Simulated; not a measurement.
# H2Cl2Gd2, PBE +U: a self-consistent calculation at fixed positions

Program: an electronic-structure code (development build), plane waves with its own PAW datasets. The cell is a known structure type with other elements put in, at an estimated volume. It was generated, and needn't be a real material.

## Input

Lengths are in Å, energies in eV and positions fractional. Keys for the starting density, mixing and convergence are left out.

```yaml
crystal:
  lattice:
    - [1.9019762, 3.29431868, 0.0]
    - [-1.9019762, 3.29431868, 0.0]
    - [-1.9019762, 1.09810254, 9.30521668]
  atoms:
    - { symbol: H, position: [0.198, 0.604, 0.594], spin: 0.0 }
    - { symbol: H, position: [0.802, 0.396, 0.406], spin: 0.0 }
    - { symbol: Cl, position: [0.3893, 0.2214, 0.1679], spin: 0.0 }
    - { symbol: Cl, position: [0.6107, 0.7786, 0.8321], spin: 0.0 }
    - { symbol: Gd, position: [0.11723, 0.76554, 0.35169], spin: 7.0 }
    - { symbol: Gd, position: [0.88277, 0.23446, 0.64831], spin: -7.0 }
kpoints:
  mp_grid: { grid: [6, 6, 2], shift: [0.0, 0.5, 0.0] }
magnetization:
  spin_polarized: true
scf:
  occupations: { method: fermi_dirac }
hamiltonian:
  pseudopotentials: { kind: paw }
  xc: pbe
  hubbard:
    projectors: all-electron-ortho-atomic
    sites: [{ species: Gd, l: f, u_eff: 3.65 }]
basis:
  ecutwfc: 420
```

## Result

- Free energy: -20863.3821 eV per cell, -3477.2304 eV per atom (its zero depends on the PAW datasets)
- Energy extrapolated to zero smearing: -20863.3669 eV per cell
- Valence electrons: 52
- k-points at the start of the run: 24
- Spin: collinear
- Total spin moment of the cell: about 0.0 μB

Electrons near each atom are the smooth valence density's integral over a sphere (radii in Å: H 0.66, Cl 1.28, Gd 1.40). The spheres may overlap, only waves up to 11 Å⁻¹ are summed, and the values aren't ionic charges. The spin moments are the program's own, from other spheres that don't overlap.

| Atom | Electrons | Spin moment, μB |
|---|---|---|
| H 1 | 0.70 | 0.00 |
| H 2 | 0.70 | 0.00 |
| Cl 3 | 6.25 | -0.01 |
| Cl 4 | 6.25 | 0.01 |
| Gd 5 | 15.72 | 6.88 |
| Gd 6 | 15.72 | -6.88 |

Long-wave Fourier components of the smooth valence density, as its integral over the cell times exp(-iG·r), in electrons:

| h k l | d, Å | Re | Im |
|---|---|---|---|
| 0 0 1 | 9.305 | -15.1 | 0.00 |
| 0 0 2 | 4.653 | -12.5 | 0.00 |
| 0 1 1 | 3.272 | 10.8 | 0.00 |
| 1 1 0 | 3.272 | 10.8 | 0.00 |
| 1 0 0 | 3.272 | 10.8 | 0.00 |
| 0 1 0 | 3.206 | 2.36 | 0.00 |
| 1 1 1 | 3.206 | 2.36 | 0.00 |
| 1 0 -1 | 3.206 | 2.36 | 0.00 |
| 0 0 3 | 3.102 | 13.0 | 0.00 |
| 0 1 2 | 2.979 | -26.3 | 0.00 |
| 1 0 1 | 2.979 | -26.3 | 0.00 |
| 1 1 -1 | 2.979 | -26.3 | 0.00 |
| 0 1 -1 | 2.837 | -9.47 | 0.00 |
| 1 1 2 | 2.837 | -9.47 | 0.00 |

This state isn't known to be the ground state.
